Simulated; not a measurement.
# Sr6Ga2F6, PBE: a self-consistent calculation at fixed positions

Program: an electronic-structure code (development build), plane waves with its own PAW datasets. The cell is a known structure type with other elements put in, at an estimated volume. It was generated, and needn't be a real material.

## Input

Lengths are in Å, energies in eV and positions fractional. Keys for the starting density, mixing and convergence are left out.

```yaml
crystal:
  lattice:
    - [7.601737, 0.0, 0.0]
    - [-3.800868, 6.583301, 0.0]
    - [0.0, 0.0, 5.422653]
  atoms:
    - { symbol: Sr, position: [0.35678, 0.28378, 0.25] }
    - { symbol: Sr, position: [0.073, 0.35678, 0.75] }
    - { symbol: Sr, position: [0.71622, 0.073, 0.25] }
    - { symbol: Sr, position: [0.64322, 0.71622, 0.75] }
    - { symbol: Sr, position: [0.927, 0.64322, 0.25] }
    - { symbol: Sr, position: [0.28378, 0.927, 0.75] }
    - { symbol: Ga, position: [0.3333, 0.6667, 0.25] }
    - { symbol: Ga, position: [0.6666, 0.3333, 0.75] }
    - { symbol: F, position: [0.0922, 0.3988, 0.25] }
    - { symbol: F, position: [0.6934, 0.0922, 0.75] }
    - { symbol: F, position: [0.6012, 0.6934, 0.25] }
    - { symbol: F, position: [0.9078, 0.6012, 0.75] }
    - { symbol: F, position: [0.3066, 0.9078, 0.25] }
    - { symbol: F, position: [0.3988, 0.3066, 0.75] }
kpoints:
  mp_grid: { grid: [3, 3, 4], shift: [0.0, 0.0, 0.5] }
magnetization:
  spin_polarized: false
scf:
  occupations: { method: fermi_dirac }
  lower_state_search: "off"
hamiltonian:
  pseudopotentials: { kind: paw }
  xc: pbe
basis:
  ecutwfc: 420
```

## Result

- Free energy: -33688.1876 eV per cell, -2406.2991 eV per atom (its zero depends on the PAW datasets)
- Energy extrapolated to zero smearing: -33688.0949 eV per cell
- Valence electrons: 128
- k-points at the start of the run: 10
- Spin: not polarised

Electrons near each atom are the smooth valence density's integral over a sphere (radii in Å: Sr 1.40, Ga 1.40, F 0.96). The spheres may overlap, only waves up to 11 Å⁻¹ are summed, and the values aren't ionic charges.

| Atom | Electrons |
|---|---|
| Sr 1 | 8.08 |
| Sr 2 | 8.09 |
| Sr 3 | 8.08 |
| Sr 4 | 8.08 |
| Sr 5 | 8.09 |
| Sr 6 | 8.08 |
| Ga 7 | 12.61 |
| Ga 8 | 12.61 |
| F 9 | 6.74 |
| F 10 | 6.74 |
| F 11 | 6.74 |
| F 12 | 6.74 |
| F 13 | 6.74 |
| F 14 | 6.74 |

Long-wave Fourier components of the smooth valence density, as its integral over the cell times exp(-iG·r), in electrons:

| h k l | d, Å | Re | Im |
|---|---|---|---|
| 0 1 0 | 6.583 | -14.9 | 0.00 |
| 1 0 0 | 6.583 | -14.9 | 0.00 |
| 1 -1 0 | 6.583 | -14.9 | 0.00 |
| 0 1 1 | 4.186 | 21.0 | 0.00 |
| 0 1 -1 | 4.186 | -21.0 | 0.00 |
| 1 0 1 | 4.186 | -20.9 | -0.01 |
| 1 0 -1 | 4.186 | 20.9 | 0.01 |
| 1 -1 1 | 4.186 | 20.9 | 0.01 |
| 1 -1 -1 | 4.186 | -20.9 | -0.01 |
| 1 1 0 | 3.801 | -6.57 | 0.01 |
| 1 -2 0 | 3.801 | -6.57 | 0.01 |
| 2 -1 0 | 3.801 | -6.57 | 0.01 |
| 0 2 0 | 3.292 | -15.6 | 0.00 |
| 2 0 0 | 3.292 | -15.6 | -0.01 |

This state isn't known to be the ground state.
